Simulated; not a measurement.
# Fe4O4Cl4, PBE: a self-consistent calculation at fixed positions

Program: an electronic-structure code (development build), plane waves with its own PAW datasets. The cell is strained, with displaced atoms. It was generated, and needn't be a real material.

## Input

Lengths are in Å, energies in eV and positions fractional. Keys for the starting density, mixing and convergence are left out.

```yaml
crystal:
  lattice:
    - [3.825379, 3.38452, 0.026015]
    - [-3.752258, 3.301428, -0.050762]
    - [0.078312, -0.028684, 7.690498]
  atoms:
    - { symbol: Fe, position: [0.268447, 0.263255, 0.10171] }
    - { symbol: Fe, position: [0.74629, 0.721161, 0.08784] }
    - { symbol: Fe, position: [0.747441, 0.255899, 0.911677] }
    - { symbol: Fe, position: [0.248218, 0.765244, 0.906905] }
    - { symbol: O, position: [0.983527, 0.999198, 0.929844] }
    - { symbol: O, position: [0.516229, 0.517816, 0.920475] }
    - { symbol: O, position: [0.531158, 0.031277, 0.065881] }
    - { symbol: O, position: [0.994929, 0.500288, 0.079767] }
    - { symbol: Cl, position: [0.996988, 0.994929, 0.295862] }
    - { symbol: Cl, position: [0.484115, 0.452796, 0.294644] }
    - { symbol: Cl, position: [0.499991, 0.979565, 0.699855] }
    - { symbol: Cl, position: [0.992292, 0.506385, 0.67968] }
kpoints:
  mp_grid: { grid: [4, 4, 3], shift: [0.0, 0.0, 0.0] }
magnetization:
  spin_polarized: false
scf:
  occupations: { method: fermi_dirac }
  lower_state_search: "off"
hamiltonian:
  pseudopotentials: { kind: paw }
  xc: pbe
basis:
  ecutwfc: 420
```

## Result

- Free energy: -24508.0847 eV per cell, -2042.3404 eV per atom (its zero depends on the PAW datasets)
- Energy extrapolated to zero smearing: -24507.8359 eV per cell
- Valence electrons: 116
- k-points at the start of the run: 26
- Spin: not polarised

Electrons near each atom are the smooth valence density's integral over a sphere (radii in Å: Fe 1.40, O 0.95, Cl 1.28). The spheres may overlap, only waves up to 11 Å⁻¹ are summed, and the values aren't ionic charges.

| Atom | Electrons |
|---|---|
| Fe 1 | 16.35 |
| Fe 2 | 16.39 |
| Fe 3 | 16.43 |
| Fe 4 | 15.96 |
| O 5 | 5.63 |
| O 6 | 5.67 |
| O 7 | 5.65 |
| O 8 | 5.67 |
| Cl 9 | 6.18 |
| Cl 10 | 6.35 |
| Cl 11 | 6.20 |
| Cl 12 | 6.14 |

Long-wave Fourier components of the smooth valence density, as its integral over the cell times exp(-iG·r), in electrons:

| h k l | d, Å | Re | Im |
|---|---|---|---|
| 0 0 1 | 7.689 | 62.2 | -0.86 |
| 1 0 0 | 5.068 | -1.80 | 2.22 |
| 0 1 0 | 4.958 | -2.67 | -1.15 |
| 1 0 1 | 4.247 | -3.34 | 3.05 |
| 1 0 -1 | 4.216 | -1.01 | 2.88 |
| 0 1 -1 | 4.204 | 2.56 | -2.56 |
| 0 1 1 | 4.131 | -5.50 | 2.38 |
| 0 0 2 | 3.845 | 17.3 | -1.66 |
| 1 -1 0 | 3.788 | -0.10 | -4.82 |
| 1 -1 1 | 3.426 | -1.20 | -36.2 |
| 1 -1 -1 | 3.370 | 1.68 | 29.8 |
| 1 1 0 | 3.342 | 0.37 | 1.06 |
| 1 0 2 | 3.075 | -0.12 | 3.89 |
| 1 1 -1 | 3.074 | -2.12 | -19.8 |

This state isn't known to be the ground state.
